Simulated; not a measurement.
# S2Fe2, PBE: a self-consistent calculation at fixed positions

Program: an electronic-structure code (development build), plane waves with its own PAW datasets. The cell is a known structure type with other elements put in, then strained and with its atoms displaced. It was generated, and needn't be a real material.

## Input

Lengths are in Å, energies in eV and positions fractional. Keys for the starting density, mixing and convergence are left out.

```yaml
crystal:
  lattice:
    - [3.615757, 0.04822, -0.018043]
    - [0.04822, 3.735847, -0.043256]
    - [-0.026313, -0.063083, 5.332774]
  atoms:
    - { symbol: S, position: [0.990061, 0.491083, 0.293465] }
    - { symbol: S, position: [0.520215, 0.00598, 0.742747] }
    - { symbol: Fe, position: [0.981219, 0.027715, 0.953112] }
    - { symbol: Fe, position: [0.514856, 0.499469, 0.032169] }
kpoints:
  mp_grid: { grid: [5, 5, 4], shift: [0.5, 0.5, 0.5] }
magnetization:
  spin_polarized: false
scf:
  occupations: { method: fermi_dirac }
  lower_state_search: "off"
hamiltonian:
  pseudopotentials: { kind: paw }
  xc: pbe
basis:
  ecutwfc: 420
```

## Result

- Free energy: -10765.3789 eV per cell, -2691.3447 eV per atom (its zero depends on the PAW datasets)
- Energy extrapolated to zero smearing: -10765.3047 eV per cell
- Valence electrons: 44
- k-points at the start of the run: 50
- Spin: not polarised

Electrons near each atom are the smooth valence density's integral over a sphere (radii in Å: S 1.32, Fe 1.40). The spheres may overlap, only waves up to 11 Å⁻¹ are summed, and the values aren't ionic charges.

| Atom | Electrons |
|---|---|
| S 1 | 5.26 |
| S 2 | 5.60 |
| Fe 3 | 16.11 |
| Fe 4 | 15.88 |

Long-wave Fourier components of the smooth valence density, as the integral over the cell of the density times exp(-iG·r), in electrons:

| h k l | d, Å | Re | Im |
|---|---|---|---|
| 0 0 1 | 5.332 | 26.0 | 1.43 |
| 0 1 0 | 3.734 | -0.18 | -2.59 |
| 1 0 0 | 3.615 | 0.00 | 3.33 |
| 0 1 -1 | 3.092 | -0.38 | -12.9 |
| 0 1 1 | 3.026 | 0.69 | 8.78 |
| 1 0 -1 | 3.005 | -0.50 | 1.73 |
| 1 0 1 | 2.979 | -1.20 | 2.99 |
| 0 0 2 | 2.666 | 14.8 | 2.65 |
| 1 1 0 | 2.632 | 17.1 | -1.43 |
| 1 -1 0 | 2.564 | 16.4 | 2.15 |
| 1 1 -1 | 2.382 | 19.8 | -2.16 |
| 1 1 1 | 2.338 | 18.6 | -0.49 |
| 1 -1 1 | 2.319 | 17.4 | 2.43 |
| 1 -1 -1 | 2.302 | 19.5 | 1.04 |

This state isn't known to be the ground state. Spin polarisation was switched off, and a magnetic state may lie much lower.
